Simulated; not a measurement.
# Sb4Cu2Pr2, PBE: a self-consistent calculation at fixed positions

Program: an electronic-structure code (development build), plane waves with its own PAW datasets. The cell is strained, with displaced atoms. It was generated, and needn't be a real material.

## Input

Lengths are in Å, energies in eV and positions fractional. Keys for the starting density, mixing and convergence are left out.

```yaml
crystal:
  lattice:
    - [4.293522, 0.011676, 0.015627]
    - [0.011676, 4.321416, 0.006363]
    - [0.03689, 0.015021, 10.235827]
  atoms:
    - { symbol: Sb, position: [0.232811, 0.250835, 0.658359] }
    - { symbol: Sb, position: [0.735141, 0.790432, 0.368493] }
    - { symbol: Cu, position: [0.792424, 0.230159, 0.986028], spin: 1.0 }
    - { symbol: Cu, position: [0.327583, 0.740567, 0.993546], spin: -1.0 }
    - { symbol: Pr, position: [0.291037, 0.285587, 0.252802], spin: 2.0 }
    - { symbol: Pr, position: [0.763425, 0.740478, 0.738442], spin: -2.0 }
    - { symbol: Sb, position: [0.735745, 0.23709, 0.518978] }
    - { symbol: Sb, position: [0.281582, 0.742775, 0.498169] }
kpoints:
  mp_grid: { grid: [4, 4, 2], shift: [0.5, 0.0, 0.5] }
magnetization:
  spin_polarized: true
scf:
  occupations: { method: cold, width: 0.0632 }
hamiltonian:
  pseudopotentials: { kind: paw }
  xc: pbe
basis:
  ecutwfc: 420
```

## Result

- Free energy: -53048.3118 eV per cell, -6631.0390 eV per atom (its zero depends on the PAW datasets)
- Energy extrapolated to zero smearing: -53048.3140 eV per cell
- Valence electrons: 124
- k-points at the start of the run: 16
- Spin: collinear
- Total spin moment of the cell: about 0.4 μB

Electrons near each atom are the smooth valence density's integral over a sphere (radii in Å: Sb 1.40, Cu 1.40, Pr 1.40). The spheres may overlap, only waves up to 11 Å⁻¹ are summed, and the values aren't ionic charges. The spin moments are the program's own, from other spheres that don't overlap.

| Atom | Electrons | Spin moment, μB |
|---|---|---|
| Sb 1 | 13.59 | 0.02 |
| Sb 2 | 13.72 | 0.00 |
| Cu 3 | 18.09 | 0.00 |
| Cu 4 | 18.09 | 0.00 |
| Pr 5 | 10.49 | 2.29 |
| Pr 6 | 10.59 | -2.09 |
| Sb 7 | 13.78 | 0.01 |
| Sb 8 | 13.76 | 0.01 |

Long-wave Fourier components of the smooth valence density, as its integral over the cell times exp(-iG·r), in electrons:

| h k l | d, Å | Re | Im |
|---|---|---|---|
| 0 0 1 | 10.236 | -9.69 | 5.36 |
| 0 0 2 | 5.118 | 33.4 | 1.80 |
| 0 1 0 | 4.321 | 1.91 | -0.02 |
| 1 0 0 | 4.293 | -7.91 | 1.81 |
| 0 1 1 | 3.985 | 2.60 | -2.13 |
| 0 1 -1 | 3.977 | -4.69 | -1.05 |
| 1 0 1 | 3.969 | -0.64 | 3.68 |
| 1 0 -1 | 3.949 | 0.23 | -5.04 |
| 0 0 3 | 3.412 | 30.6 | 4.58 |
| 0 1 2 | 3.307 | -14.8 | 6.12 |
| 1 0 2 | 3.301 | -21.0 | 2.17 |
| 0 1 -2 | 3.297 | 20.5 | 1.14 |
| 1 0 -2 | 3.278 | 10.6 | 5.65 |
| 1 1 0 | 3.054 | 16.9 | -4.64 |

This state isn't known to be the ground state. An open f shell has many self-consistent states, and a run often ends in a higher one.
